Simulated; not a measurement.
# Ni2TbP2, a composed functional: a self-consistent calculation at fixed positions

Program: an electronic-structure code (development build), plane waves with its own PAW datasets. The cell is strained, with displaced atoms. It was generated, and needn't be a real material.

## Input

Lengths are in Å, energies in eV and positions fractional. Keys for the starting density, mixing and convergence are left out.

```yaml
crystal:
  lattice:
    - [0.08034, 3.861657, -0.037551]
    - [3.771692, 0.08034, 0.038715]
    - [1.879184, 2.016422, -4.584311]
  atoms:
    - { symbol: Ni, position: [0.780315, 0.23847, 0.465257] }
    - { symbol: Ni, position: [0.241856, 0.718842, 0.537696] }
    - { symbol: Tb, position: [0.989361, 0.016446, 0.032172] }
    - { symbol: P, position: [0.384462, 0.381421, 0.188555] }
    - { symbol: P, position: [0.669973, 0.665268, 0.714516] }
kpoints:
  mp_grid: { grid: [5, 5, 4], shift: [0.5, 0.5, 0.5] }
magnetization:
  spin_polarized: false
scf:
  occupations: { method: fermi_dirac }
  lower_state_search: standard
hamiltonian:
  pseudopotentials: { kind: paw }
  xc: { exchange: r2scan, correlation: pbe }
basis:
  ecutwfc: 500
```

## Result

- Free energy: -23162.0807 eV per cell, -4632.4161 eV per atom (its zero depends on the PAW datasets)
- Energy extrapolated to zero smearing: -23162.0382 eV per cell
- Valence electrons: 65
- k-points at the start of the run: 50
- Spin: not polarised

Electrons near each atom are the smooth valence density's integral over a sphere (radii in Å: Ni 1.38, Tb 1.40, P 1.39). The spheres may overlap, only waves up to 11 Å⁻¹ are summed, and the values aren't ionic charges.

| Atom | Electrons |
|---|---|
| Ni 1 | 18.44 |
| Ni 2 | 18.37 |
| Tb 3 | 17.07 |
| P 4 | 5.25 |
| P 5 | 5.73 |

Long-wave Fourier components of the smooth valence density, as the integral over the cell of the density times exp(-iG·r), in electrons:

| h k l | d, Å | Re | Im |
|---|---|---|---|
| 0 0 1 | 4.583 | -15.7 | -2.55 |
| 1 0 1 | 3.582 | 12.1 | -2.55 |
| 1 0 0 | 3.531 | 13.6 | 1.12 |
| 0 1 0 | 3.512 | 8.14 | -1.18 |
| 0 1 1 | 3.460 | 3.60 | -5.11 |
| 1 1 1 | 2.755 | -12.9 | -4.06 |
| 1 -1 0 | 2.641 | -12.3 | 6.90 |
| 1 0 2 | 2.420 | 1.90 | -2.02 |
| 0 1 -1 | 2.398 | 17.5 | 1.30 |
| 1 0 -1 | 2.372 | 1.96 | 2.33 |
| 1 1 0 | 2.362 | 32.3 | 1.36 |
| 1 1 2 | 2.360 | 32.0 | -2.69 |
| 0 1 2 | 2.349 | 17.9 | -3.04 |
| 1 -1 1 | 2.317 | 31.9 | -5.20 |

This state isn't known to be the ground state. Spin polarisation was switched off, and a magnetic state may lie much lower.
